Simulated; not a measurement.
# Pb2Pt6, r2SCAN: a self-consistent calculation at fixed positions

Program: an electronic-structure code (development build), plane waves with its own PAW datasets. The cell is strained, with displaced atoms. It was generated, and needn't be a real material.

## Input

Lengths are in Å, energies in eV and positions fractional. Keys for the starting density, mixing and convergence are left out.

```yaml
crystal:
  lattice:
    - [4.147598, -0.012195, -4.022493]
    - [-0.028519, 4.052656, -0.016324]
    - [4.126095, -0.044843, 4.00099]
  atoms:
    - { symbol: Pb, position: [0.012011, 0.985763, 0.027853] }
    - { symbol: Pb, position: [0.486869, 0.997367, 0.532465] }
    - { symbol: Pt, position: [0.26541, 0.467218, 0.780029] }
    - { symbol: Pt, position: [0.773222, 0.467642, 0.236743] }
    - { symbol: Pt, position: [0.985235, 0.979312, 0.499625] }
    - { symbol: Pt, position: [0.495542, 0.017256, 0.993136] }
    - { symbol: Pt, position: [0.238034, 0.530545, 0.246496] }
    - { symbol: Pt, position: [0.711233, 0.528764, 0.736259] }
kpoints:
  mp_grid: { grid: [3, 5, 3], shift: [0.5, 0.0, 0.5] }
magnetization:
  spin_polarized: false
scf:
  occupations: { method: gaussian, width: 0.072 }
  lower_state_search: "off"
hamiltonian:
  pseudopotentials: { kind: paw }
  xc: r2scan
basis:
  ecutwfc: 500
```

## Result

- Free energy: -99061.7867 eV per cell, -12382.7233 eV per atom (its zero depends on the PAW datasets)
- Energy extrapolated to zero smearing: -99061.7827 eV per cell
- Valence electrons: 136
- k-points at the start of the run: 23
- Spin: not polarised

Electrons near each atom are the smooth valence density's integral over a sphere (radii in Å: Pb 1.40, Pt 1.40). The spheres may overlap, only waves up to 11 Å⁻¹ are summed, and the values aren't ionic charges.

| Atom | Electrons |
|---|---|
| Pb 1 | 12.29 |
| Pb 2 | 12.28 |
| Pt 3 | 17.21 |
| Pt 4 | 17.09 |
| Pt 5 | 17.06 |
| Pt 6 | 17.17 |
| Pt 7 | 17.14 |
| Pt 8 | 17.16 |

Long-wave Fourier components of the smooth valence density, as its integral over the cell times exp(-iG·r), in electrons:

| h k l | d, Å | Re | Im |
|---|---|---|---|
| 1 0 0 | 5.775 | -1.87 | -1.30 |
| 0 0 1 | 5.744 | 3.25 | 0.68 |
| 1 0 1 | 4.136 | -7.97 | -16.4 |
| 0 1 0 | 4.052 | -7.10 | 0.82 |
| 1 0 -1 | 4.012 | -8.02 | 7.30 |
| 0 1 -1 | 3.336 | -2.68 | -3.96 |
| 1 -1 0 | 3.323 | 1.24 | -3.15 |
| 1 1 0 | 3.311 | 1.30 | 2.75 |
| 0 1 1 | 3.287 | -2.05 | -2.11 |
| 1 -1 1 | 2.915 | -7.21 | 11.1 |
| 2 0 0 | 2.888 | -5.05 | 1.19 |
| 1 1 1 | 2.875 | -6.53 | -3.95 |
| 0 0 2 | 2.872 | -6.64 | -4.49 |
| 1 1 -1 | 2.863 | -7.10 | 6.98 |

This state isn't known to be the ground state.
